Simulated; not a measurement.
# F6Pb2Sn4, r2SCAN: a self-consistent calculation at fixed positions

Program: an electronic-structure code (development build), plane waves with its own PAW datasets. The cell is a known structure type with other elements put in, then strained and with its atoms displaced. It was generated, and needn't be a real material.

## Input

Lengths are in Å, energies in eV and positions fractional. Keys for the starting density, mixing and convergence are left out.

```yaml
crystal:
  lattice:
    - [0.184951, 4.404964, 0.092772]
    - [6.680502, -1.916825, 0.133688]
    - [-0.249132, -0.198237, -8.887835]
  atoms:
    - { symbol: F, position: [0.202575, 0.421951, 0.461571] }
    - { symbol: F, position: [0.801672, 0.592046, 0.964774] }
    - { symbol: F, position: [0.207331, 0.417787, 0.035112] }
    - { symbol: F, position: [0.801731, 0.589951, 0.545378] }
    - { symbol: Pb, position: [0.001629, 0.044607, 0.745187] }
    - { symbol: Pb, position: [0.988783, 0.959786, 0.245714] }
    - { symbol: F, position: [0.293819, 0.584701, 0.745891] }
    - { symbol: F, position: [0.710583, 0.424007, 0.256041] }
    - { symbol: Sn, position: [0.371572, 0.727037, 0.567449] }
    - { symbol: Sn, position: [0.645343, 0.275782, 0.061389] }
    - { symbol: Sn, position: [0.363065, 0.724664, 0.937412] }
    - { symbol: Sn, position: [0.640301, 0.280949, 0.436208] }
kpoints:
  mp_grid: { grid: [4, 3, 2], shift: [0.0, 0.0, 0.0] }
magnetization:
  spin_polarized: false
scf:
  occupations: { method: fermi_dirac }
  lower_state_search: "off"
hamiltonian:
  pseudopotentials: { kind: paw }
  xc: r2scan
basis:
  ecutwfc: 500
```

## Result

- Free energy: -52853.6434 eV per cell, -4404.4703 eV per atom (its zero depends on the PAW datasets)
- Energy extrapolated to zero smearing: -52853.5563 eV per cell
- Valence electrons: 126
- k-points at the start of the run: 14
- Spin: not polarised

Electrons near each atom are the smooth valence density's integral over a sphere (radii in Å: F 0.96, Pb 1.40, Sn 1.40). The spheres may overlap, only waves up to 11 Å⁻¹ are summed, and the values aren't ionic charges.

| Atom | Electrons |
|---|---|
| F 1 | 6.73 |
| F 2 | 6.71 |
| F 3 | 6.71 |
| F 4 | 6.72 |
| Pb 5 | 11.90 |
| Pb 6 | 11.90 |
| F 7 | 6.89 |
| F 8 | 6.86 |
| Sn 9 | 12.26 |
| Sn 10 | 12.15 |
| Sn 11 | 12.23 |
| Sn 12 | 12.22 |

Long-wave Fourier components of the smooth valence density, as its integral over the cell times exp(-iG·r), in electrons:

| h k l | d, Å | Re | Im |
|---|---|---|---|
| 0 0 1 | 8.873 | -0.10 | 0.64 |
| 0 1 0 | 6.748 | -19.1 | 0.88 |
| 0 1 -1 | 5.511 | 21.5 | 0.00 |
| 0 1 1 | 5.242 | -20.3 | 0.30 |
| 0 0 2 | 4.436 | 18.5 | -1.69 |
| 1 0 0 | 4.280 | -2.49 | 1.34 |
| 1 -1 0 | 4.078 | -4.41 | 1.33 |
| 1 0 -1 | 3.941 | -17.9 | 0.28 |
| 0 1 -2 | 3.799 | -30.9 | 1.17 |
| 1 0 1 | 3.774 | 18.3 | -0.70 |
| 1 -1 -1 | 3.736 | 20.9 | 0.21 |
| 1 -1 1 | 3.675 | -21.2 | -0.12 |
| 0 1 2 | 3.622 | -27.5 | -0.96 |
| 0 2 0 | 3.374 | -2.14 | -0.58 |

This state isn't known to be the ground state.
